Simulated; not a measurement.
# Au2Cr2N3, r2SCAN: a self-consistent calculation at fixed positions

Program: an electronic-structure code (development build), plane waves with its own PAW datasets. The cell is a crystal's, with a point defect. It was generated, and needn't be a real material.

## Input

Lengths are in Å, energies in eV and positions fractional. Keys for the starting density, mixing and convergence are left out.

```yaml
crystal:
  lattice:
    - [4.379781, 2.58201, 0.094254]
    - [-1.375951, 2.43656, 0.048382]
    - [-1.370818, 0.929925, 6.400942]
  atoms:
    - { symbol: Au, position: [0.412697, 0.75601, 0.496854] }
    - { symbol: Au, position: [0.923496, 0.241797, 0.510118] }
    - { symbol: Cr, position: [0.164992, 0.49351, 0.000113] }
    - { symbol: Cr, position: [0.670291, 0.999331, 0.002569] }
    - { symbol: "N", position: [0.480345, 0.582693, 0.821219] }
    - { symbol: "N", position: [0.978689, 0.076966, 0.80809] }
    - { symbol: "N", position: [0.37068, 0.884687, 0.187775] }
kpoints:
  mp_grid: { grid: [4, 7, 3], shift: [0.0, 0.0, 0.0] }
magnetization:
  spin_polarized: false
scf:
  occupations: { method: fermi_dirac }
  lower_state_search: "off"
hamiltonian:
  pseudopotentials: { kind: paw }
  xc: r2scan
basis:
  ecutwfc: 500
```

## Result

- Free energy: -34243.4314 eV per cell, -4891.9188 eV per atom (its zero depends on the PAW datasets)
- Energy extrapolated to zero smearing: -34243.3348 eV per cell
- Valence electrons: 81
- k-points at the start of the run: 43
- Spin: not polarised

Electrons near each atom are the smooth valence density's integral over a sphere (radii in Å: Au 1.40, Cr 1.40, N 1.02). The spheres may overlap, only waves up to 11 Å⁻¹ are summed, and the values aren't ionic charges.

| Atom | Electrons |
|---|---|
| Au 1 | 18.10 |
| Au 2 | 18.04 |
| Cr 3 | 13.84 |
| Cr 4 | 13.73 |
| N 5 | 4.84 |
| N 6 | 4.93 |
| N 7 | 4.89 |

Long-wave Fourier components of the smooth valence density, as its integral over the cell times exp(-iG·r), in electrons:

| h k l | d, Å | Re | Im |
|---|---|---|---|
| 0 0 1 | 6.387 | -3.22 | 4.75 |
| 1 0 0 | 5.060 | -2.13 | -3.84 |
| 1 0 -1 | 4.167 | 1.71 | -3.96 |
| 1 0 1 | 3.792 | -4.59 | 3.61 |
| 0 0 2 | 3.193 | 36.5 | 1.33 |
| 1 0 -2 | 2.827 | 2.30 | 1.35 |
| 0 1 1 | 2.751 | 2.47 | -1.50 |
| 0 1 0 | 2.714 | 3.27 | 1.79 |
| 1 0 2 | 2.590 | 1.11 | 0.76 |
| 2 0 0 | 2.530 | 7.09 | 6.92 |
| 1 1 0 | 2.434 | 6.14 | -7.31 |
| 2 0 -1 | 2.434 | -16.5 | -33.3 |
| 1 1 1 | 2.417 | -15.6 | 32.7 |
| 1 -1 -1 | 2.416 | 5.53 | -7.50 |

This state isn't known to be the ground state.
